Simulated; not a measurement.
# C2Ru4Pt4Gd, a composed functional: a self-consistent calculation at fixed positions

Program: an electronic-structure code (development build), plane waves with its own PAW datasets. The system is an isolated atom, molecule or cluster in a periodic box.

## Input

Lengths are in Å, energies in eV and positions fractional. Keys for the starting density, mixing and convergence are left out.

```yaml
crystal:
  lattice:
    - [16.762299, 0.0, 0.0]
    - [0.0, 16.762299, 0.0]
    - [0.0, 0.0, 16.762299]
  atoms:
    - { symbol: C, position: [0.5, 0.5, 0.5] }
    - { symbol: Ru, position: [0.5, 0.389937798, 0.524869445], spin: 2 }
    - { symbol: Ru, position: [0.5, 0.610062202, 0.475130555], spin: 2 }
    - { symbol: Pt, position: [0.5, 0.320254433, 0.392097165] }
    - { symbol: Pt, position: [0.615486338, 0.345981005, 0.607902835] }
    - { symbol: Ru, position: [0.615486338, 0.27629764, 0.475130555], spin: 2 }
    - { symbol: Pt, position: [0.384513662, 0.345981005, 0.607902835] }
    - { symbol: Pt, position: [0.615486338, 0.654018995, 0.392097165] }
    - { symbol: Gd, position: [0.615486338, 0.467898524, 0.392097165], spin: 7 }
    - { symbol: Ru, position: [0.5, 0.389937798, 0.690936225], spin: 2 }
    - { symbol: C, position: [0.5, 0.5, 0.715805671] }
kpoints:
  mp_grid: { grid: [1, 1, 1], shift: [0.0, 0.0, 0.0] }
magnetization:
  spin_polarized: true
scf:
  occupations: { method: fermi_dirac, width: 0.038 }
hamiltonian:
  pseudopotentials: { kind: paw }
  xc:
    exchange: { pbe: { weight: 1.0, kappa: 1.249, mu: 0.241 } }
    correlation: pbe
basis:
  ecutwfc: 420
```

## Result

- Free energy: -83724.5120 eV per cell, -7611.3193 eV per atom (its zero depends on the PAW datasets)
- Energy extrapolated to zero smearing: -83724.4836 eV per cell
- Valence electrons: 162
- k-points at the start of the run: 1
- Spin: collinear
- Total spin moment of the cell: about 14.0 μB

Electrons near each atom are the smooth valence density's integral over a sphere (radii in Å: C 1.06, Ru 1.40, Pt 1.40, Gd 1.40). The spheres may overlap, only waves up to 11 Å⁻¹ are summed, and the values aren't ionic charges. The spin moments are the program's own, from other spheres that don't overlap.

| Atom | Electrons | Spin moment, μB |
|---|---|---|
| C 1 | 3.79 | -0.08 |
| Ru 2 | 15.37 | 0.31 |
| Ru 3 | 15.01 | 1.16 |
| Pt 4 | 16.88 | 0.35 |
| Pt 5 | 16.95 | 0.43 |
| Ru 6 | 14.80 | 2.06 |
| Pt 7 | 16.84 | 0.10 |
| Pt 8 | 16.77 | 0.47 |
| Gd 9 | 15.57 | 6.64 |
| Ru 10 | 15.20 | 0.18 |
| C 11 | 3.34 | -0.01 |

Long-wave Fourier components of the smooth valence density, as its integral over the cell times exp(-iG·r), in electrons:

| h k l | d, Å | Re | Im |
|---|---|---|---|
| 0 0 1 | 16.762 | -126 | 5.37 |
| 0 1 0 | 16.762 | -102 | -59.5 |
| 1 0 0 | 16.762 | -137 | 33.6 |
| 0 1 1 | 11.853 | 102 | 38.9 |
| 0 1 -1 | 11.853 | 52.0 | 50.5 |
| 1 0 1 | 11.853 | 122 | -33.6 |
| 1 0 -1 | 11.853 | 90.3 | -22.2 |
| 1 1 0 | 11.853 | 90.1 | 31.0 |
| 1 -1 0 | 11.853 | 84.7 | -69.4 |
| 1 1 1 | 9.678 | -99.9 | -12.1 |
| 1 1 -1 | 9.678 | -40.3 | -31.5 |
| 1 -1 1 | 9.678 | -53.9 | 55.6 |
| 1 -1 -1 | 9.678 | -69.7 | 48.2 |
| 0 0 2 | 8.381 | 49.7 | 8.74 |

This state isn't known to be the ground state.
